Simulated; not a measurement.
# F4, PBE: a self-consistent calculation at fixed positions

Program: an electronic-structure code (development build), plane waves with its own PAW datasets. The cell is a known structure type with other elements put in, at an estimated volume. It was generated, and needn't be a real material.

## Input

Lengths are in Å, energies in eV and positions fractional. Keys for the starting density, mixing and convergence are left out.

```yaml
crystal:
  lattice:
    - [1.264886, 2.190845, 0.0]
    - [-1.264886, 2.190845, 0.0]
    - [0.0, 0.0, 8.192265]
  atoms:
    - { symbol: F, position: [0.0, 0.0, 0.0] }
    - { symbol: F, position: [0.0, 0.0, 0.5] }
    - { symbol: F, position: [0.33333, 0.33334, 0.75] }
    - { symbol: F, position: [0.66666, 0.66667, 0.25] }
kpoints:
  mp_grid: { grid: [8, 8, 3], shift: [0.0, 0.0, 0.5] }
magnetization:
  spin_polarized: false
scf:
  occupations: { method: fermi_dirac, width: 0.0662 }
  lower_state_search: "off"
hamiltonian:
  pseudopotentials: { kind: paw }
  xc: pbe
basis:
  ecutwfc: 420
```

## Result

- Free energy: -3218.0385 eV per cell, -804.5096 eV per atom (its zero depends on the PAW datasets)
- Energy extrapolated to zero smearing: -3217.9347 eV per cell
- Valence electrons: 28
- k-points at the start of the run: 20
- Spin: not polarised

Electrons near each atom are the smooth valence density's integral over a sphere (radii in Å: F 0.96). The spheres may overlap, only waves up to 11 Å⁻¹ are summed, and the values aren't ionic charges.

| Atom | Electrons |
|---|---|
| F 1 | 6.25 |
| F 2 | 6.25 |
| F 3 | 6.25 |
| F 4 | 6.25 |

Long-wave Fourier components of the smooth valence density, as its integral over the cell times exp(-iG·r), in electrons:

| h k l | d, Å | Re | Im |
|---|---|---|---|
| 0 1 0 | 2.191 | 4.19 | 0.00 |
| 1 0 0 | 2.191 | 4.19 | 0.00 |
| 1 1 0 | 2.191 | 4.19 | 0.00 |
| 0 1 1 | 2.116 | 7.02 | 0.00 |
| 0 1 -1 | 2.116 | -7.02 | 0.00 |
| 1 0 1 | 2.116 | 7.02 | 0.00 |
| 1 0 -1 | 2.116 | -7.02 | 0.00 |
| 1 1 1 | 2.116 | -7.02 | 0.00 |
| 1 1 -1 | 2.116 | 7.02 | 0.00 |
| 0 0 4 | 2.048 | 15.7 | 0.00 |
| 0 1 2 | 1.932 | 11.1 | 0.00 |
| 0 1 -2 | 1.932 | 11.1 | 0.00 |
| 1 0 2 | 1.932 | 11.1 | 0.00 |
| 1 0 -2 | 1.932 | 11.1 | 0.00 |

This state isn't known to be the ground state.
